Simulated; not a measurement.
# Cs2CuAuCl6, a composed functional: a self-consistent calculation at fixed positions

Program: an electronic-structure code (development build), plane waves with its own PAW datasets. The cell is a known structure type with other elements put in, at an estimated volume. It was generated, and needn't be a real material.

## Input

Lengths are in Å, energies in eV and positions fractional. Keys for the starting density, mixing and convergence are left out.

```yaml
crystal:
  lattice:
    - [0.0, 5.257287, 5.257287]
    - [5.257287, 0.0, 5.257287]
    - [5.257287, 5.257287, 0.0]
  atoms:
    - { symbol: Cs, position: [0.25, 0.25, 0.25] }
    - { symbol: Cs, position: [0.75, 0.75, 0.75] }
    - { symbol: Cu, position: [0.5, 0.5, 0.5] }
    - { symbol: Au, position: [0.0, 0.0, 0.0] }
    - { symbol: Cl, position: [0.76, 0.24, 0.24] }
    - { symbol: Cl, position: [0.24, 0.76, 0.24] }
    - { symbol: Cl, position: [0.24, 0.76, 0.76] }
    - { symbol: Cl, position: [0.76, 0.24, 0.76] }
    - { symbol: Cl, position: [0.24, 0.24, 0.76] }
    - { symbol: Cl, position: [0.76, 0.76, 0.24] }
kpoints:
  mp_grid: { grid: [3, 3, 3], shift: [0.0, 0.0, 0.0] }
magnetization:
  spin_polarized: false
scf:
  occupations: { method: fermi_dirac, width: 0.0324 }
  lower_state_search: "off"
hamiltonian:
  pseudopotentials: { kind: paw }
  xc:
    exchange: { pbe: { weight: 1.0, kappa: 0.72, mu: 0.1499 } }
    correlation: pbe
basis:
  ecutwfc: 420
```

## Result

- Free energy: -37222.8069 eV per cell, -3722.2807 eV per atom (its zero depends on the PAW datasets)
- Energy extrapolated to zero smearing: -37222.7863 eV per cell
- Valence electrons: 98
- k-points at the start of the run: 4
- Spin: not polarised

Electrons near each atom are the smooth valence density's integral over a sphere (radii in Å: Cs 1.40, Cu 1.40, Au 1.40, Cl 1.28). The spheres may overlap, only waves up to 11 Å⁻¹ are summed, and the values aren't ionic charges.

| Atom | Electrons |
|---|---|
| Cs 1 | 6.66 |
| Cs 2 | 6.66 |
| Cu 3 | 17.84 |
| Au 4 | 17.71 |
| Cl 5 | 6.14 |
| Cl 6 | 6.14 |
| Cl 7 | 6.14 |
| Cl 8 | 6.14 |
| Cl 9 | 6.14 |
| Cl 10 | 6.14 |

Long-wave Fourier components of the smooth valence density, as its integral over the cell times exp(-iG·r), in electrons:

| h k l | d, Å | Re | Im |
|---|---|---|---|
| 0 1 0 | 6.071 | 1.30 | 0.00 |
| 1 0 0 | 6.071 | 1.30 | 0.00 |
| 1 1 1 | 6.071 | 1.30 | 0.00 |
| 0 0 1 | 6.071 | 1.30 | 0.00 |
| 0 1 1 | 5.257 | 32.2 | 0.00 |
| 1 0 1 | 5.257 | 32.2 | 0.00 |
| 1 1 0 | 5.257 | 32.2 | 0.00 |
| 1 -1 0 | 3.717 | 28.8 | 0.00 |
| 1 2 1 | 3.717 | 28.8 | 0.00 |
| 2 1 1 | 3.717 | 28.8 | 0.00 |
| 0 1 -1 | 3.717 | 28.8 | 0.00 |
| 1 0 -1 | 3.717 | 28.8 | 0.00 |
| 1 1 2 | 3.717 | 28.8 | 0.00 |
| 0 2 1 | 3.170 | -3.14 | 0.00 |

This state isn't known to be the ground state.
